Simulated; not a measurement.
# Cu11Sb3, a composed functional: a self-consistent calculation at fixed positions

Program: an electronic-structure code (development build), plane waves with its own PAW datasets. The cell is strained, with displaced atoms. It was generated, and needn't be a real material.

## Input

Lengths are in Å, energies in eV and positions fractional. Keys for the starting density, mixing and convergence are left out.

```yaml
crystal:
  lattice:
    - [-4.249202, 0.007441, 0.049571]
    - [-0.054157, -0.010509, 4.682342]
    - [-0.043496, 9.596327, 2.319949]
  atoms:
    - { symbol: Cu, position: [0.506809, 0.295739, 0.137137] }
    - { symbol: Cu, position: [0.467458, 0.373418, 0.857993] }
    - { symbol: Cu, position: [0.988669, 0.189507, 0.992644] }
    - { symbol: Cu, position: [0.525051, 0.087254, 0.454718] }
    - { symbol: Cu, position: [0.502028, 0.551832, 0.553749] }
    - { symbol: Sb, position: [0.993283, 0.022414, 0.323355] }
    - { symbol: Sb, position: [0.990791, 0.308149, 0.694951] }
    - { symbol: Cu, position: [0.004152, 0.572612, 0.159186] }
    - { symbol: Cu, position: [0.953864, 0.693184, 0.859055] }
    - { symbol: Cu, position: [0.992478, 0.433427, 0.450022] }
    - { symbol: Cu, position: [0.006519, 0.901508, 0.590013] }
    - { symbol: Sb, position: [0.494495, 0.839763, 0.001259] }
    - { symbol: Cu, position: [0.564337, 0.742383, 0.286851] }
    - { symbol: Cu, position: [0.466861, 0.040293, 0.720343] }
kpoints:
  mp_grid: { grid: [4, 4, 2], shift: [0.5, 0.5, 0.5] }
magnetization:
  spin_polarized: false
scf:
  occupations: { method: fermi_dirac }
  lower_state_search: "off"
hamiltonian:
  pseudopotentials: { kind: paw }
  xc: { exchange: r2scan, correlation: pbe }
basis:
  ecutwfc: 500
```

## Result

- Free energy: -92429.9978 eV per cell, -6602.1427 eV per atom (its zero depends on the PAW datasets)
- Energy extrapolated to zero smearing: -92429.9560 eV per cell
- Valence electrons: 254
- k-points at the start of the run: 16
- Spin: not polarised

Electrons near each atom are the smooth valence density's integral over a sphere (radii in Å: Cu 1.40, Sb 1.40). The spheres may overlap, only waves up to 11 Å⁻¹ are summed, and the values aren't ionic charges.

| Atom | Electrons |
|---|---|
| Cu 1 | 18.66 |
| Cu 2 | 18.87 |
| Cu 3 | 18.69 |
| Cu 4 | 18.92 |
| Cu 5 | 18.80 |
| Sb 6 | 13.42 |
| Sb 7 | 13.59 |
| Cu 8 | 18.64 |
| Cu 9 | 18.69 |
| Cu 10 | 19.00 |
| Cu 11 | 18.97 |
| Sb 12 | 13.38 |
| Cu 13 | 18.82 |
| Cu 14 | 19.02 |

Long-wave Fourier components of the smooth valence density, as its integral over the cell times exp(-iG·r), in electrons:

| h k l | d, Å | Re | Im |
|---|---|---|---|
| 0 0 1 | 9.601 | -9.19 | 5.79 |
| 0 0 2 | 4.801 | 13.4 | -1.19 |
| 0 1 0 | 4.553 | -5.51 | -11.1 |
| 0 1 1 | 4.543 | -2.60 | 1.27 |
| 1 0 0 | 4.248 | -3.89 | 9.54 |
| 1 0 1 | 3.890 | 12.7 | -0.85 |
| 1 0 -1 | 3.880 | -6.51 | -3.51 |
| 0 1 -1 | 3.787 | -20.4 | -15.7 |
| 0 1 2 | 3.771 | -6.59 | -10.8 |
| 0 0 3 | 3.200 | -20.0 | 5.54 |
| 1 0 2 | 3.187 | 2.43 | -0.27 |
| 1 0 -2 | 3.176 | 16.3 | 0.28 |
| 1 1 0 | 3.140 | -19.3 | 7.20 |
| 1 1 1 | 3.140 | -13.0 | 13.6 |

This state isn't known to be the ground state.
